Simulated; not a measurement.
# Ag4Ho4, a composed functional: a self-consistent calculation at fixed positions

Program: an electronic-structure code (development build), plane waves with its own PAW datasets. The cell is a slab in vacuum. It was generated, and needn't be a real material.

## Input

Lengths are in Å, energies in eV and positions fractional. Keys for the starting density, mixing and convergence are left out.

```yaml
crystal:
  lattice:
    - [3.619345, 0.0, 0.0]
    - [0.168089, 3.606806, 0.0]
    - [0.0, 0.0, 29.33965845]
  atoms:
    - { symbol: Ag, position: [0.942521, 0.982192, 0.28971026] }
    - { symbol: Ag, position: [0.995817, 0.990119, 0.40365789] }
    - { symbol: Ag, position: [0.954766, 0.939594, 0.52559261] }
    - { symbol: Ag, position: [0.962144, 0.889985, 0.65988902] }
    - { symbol: Ho, position: [0.485575, 0.471827, 0.34844546] }
    - { symbol: Ho, position: [0.419065, 0.463309, 0.46721144] }
    - { symbol: Ho, position: [0.495641, 0.405014, 0.58813396] }
    - { symbol: Ho, position: [0.478002, 0.420905, 0.71028974] }
kpoints:
  mp_grid: { grid: [5, 5, 1], shift: [0.5, 0.5, 0.0] }
magnetization:
  spin_polarized: false
scf:
  occupations: { method: fermi_dirac }
  lower_state_search: "off"
hamiltonian:
  pseudopotentials: { kind: paw }
  xc: { exchange: slater, correlation: none }
efield:
  axis: 3
  dipole_correction: true
basis:
  ecutwfc: 420
```

## Result

- Free energy: -73000.1545 eV per cell, -9125.0193 eV per atom (its zero depends on the PAW datasets)
- Energy extrapolated to zero smearing: -72998.7376 eV per cell
- Valence electrons: 160
- k-points at the start of the run: 13
- Spin: not polarised

Electrons near each atom are the smooth valence density's integral over a sphere (radii in Å: Ag 1.40, Ho 1.40). The spheres may overlap, only waves up to 11 Å⁻¹ are summed, and the values aren't ionic charges.

| Atom | Electrons |
|---|---|
| Ag 1 | 17.95 |
| Ag 2 | 18.14 |
| Ag 3 | 18.12 |
| Ag 4 | 18.13 |
| Ho 5 | 18.96 |
| Ho 6 | 18.95 |
| Ho 7 | 18.89 |
| Ho 8 | 18.94 |

Long-wave Fourier components of the smooth valence density, as its integral over the cell times exp(-iG·r), in electrons:

| h k l | d, Å | Re | Im |
|---|---|---|---|
| 0 0 1 | 29.340 | -104 | -0.17 |
| 0 0 2 | 14.670 | 3.22 | 2.99 |
| 0 0 3 | 9.780 | 37.0 | -5.41 |
| 0 0 4 | 7.335 | -4.10 | 2.85 |
| 0 0 5 | 5.868 | -26.8 | 3.72 |
| 0 0 6 | 4.890 | 11.5 | -7.94 |
| 0 0 7 | 4.191 | 15.2 | 4.81 |
| 0 0 8 | 3.667 | -11.0 | 3.78 |
| 1 0 0 | 3.615 | -3.54 | 1.46 |
| 0 1 0 | 3.607 | -3.09 | -5.05 |
| 1 0 1 | 3.588 | 3.69 | -12.8 |
| 1 0 -1 | 3.588 | 1.31 | 16.0 |
| 0 1 1 | 3.580 | 5.10 | -11.7 |
| 0 1 -1 | 3.580 | 0.95 | 17.3 |

This state isn't known to be the ground state.
